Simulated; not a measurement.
# KF, r2SCAN: a self-consistent calculation at fixed positions

Program: an electronic-structure code (development build), plane waves with its own PAW datasets. The cell is strained, with displaced atoms. It was generated, and needn't be a real material.

## Input

Lengths are in Å, energies in eV and positions fractional. Keys for the starting density, mixing and convergence are left out.

```yaml
crystal:
  lattice:
    - [0.010088, 2.646104, 2.742918]
    - [2.729525, -0.01036, 2.763366]
    - [2.741334, 2.678361, -0.022169]
  atoms:
    - { symbol: K, position: [0.998738, 0.015478, 0.966133] }
    - { symbol: F, position: [0.507475, 0.475761, 0.536141] }
kpoints:
  mp_grid: { grid: [6, 6, 6], shift: [0.0, 0.0, 0.5] }
magnetization:
  spin_polarized: false
scf:
  occupations: { method: fermi_dirac }
  lower_state_search: "off"
hamiltonian:
  pseudopotentials: { kind: paw }
  xc: r2scan
basis:
  ecutwfc: 500
```

## Result

- Free energy: -2355.1204 eV per cell, -1177.5602 eV per atom (its zero depends on the PAW datasets)
- Energy extrapolated to zero smearing: -2355.1204 eV per cell
- Valence electrons: 16
- k-points at the start of the run: 108
- Spin: not polarised

Electrons near each atom are the smooth valence density's integral over a sphere (radii in Å: K 1.40, F 0.96). The spheres may overlap, only waves up to 11 Å⁻¹ are summed, and the values aren't ionic charges.

| Atom | Electrons |
|---|---|
| K 1 | 7.86 |
| F 2 | 6.71 |

Long-wave Fourier components of the smooth valence density, as its integral over the cell times exp(-iG·r), in electrons:

| h k l | d, Å | Re | Im |
|---|---|---|---|
| 0 0 1 | 3.166 | -0.43 | 2.42 |
| 0 1 0 | 3.148 | -0.42 | -1.38 |
| 1 1 1 | 3.132 | -0.47 | 1.34 |
| 1 0 0 | 3.116 | -0.47 | 0.31 |
| 1 1 0 | 2.764 | 10.0 | 0.15 |
| 0 1 1 | 2.730 | 9.90 | 0.13 |
| 1 0 1 | 2.667 | 9.44 | -0.44 |
| 1 0 -1 | 1.943 | 6.50 | 0.13 |
| 1 2 1 | 1.942 | 6.61 | 0.19 |
| 0 1 -1 | 1.935 | 6.17 | 0.59 |
| 1 1 2 | 1.916 | 6.10 | -0.41 |
| 2 1 1 | 1.904 | 6.33 | -0.29 |
| 1 -1 0 | 1.900 | 6.30 | -0.47 |
| 1 1 -1 | 1.668 | -1.11 | -1.59 |

This state isn't known to be the ground state.
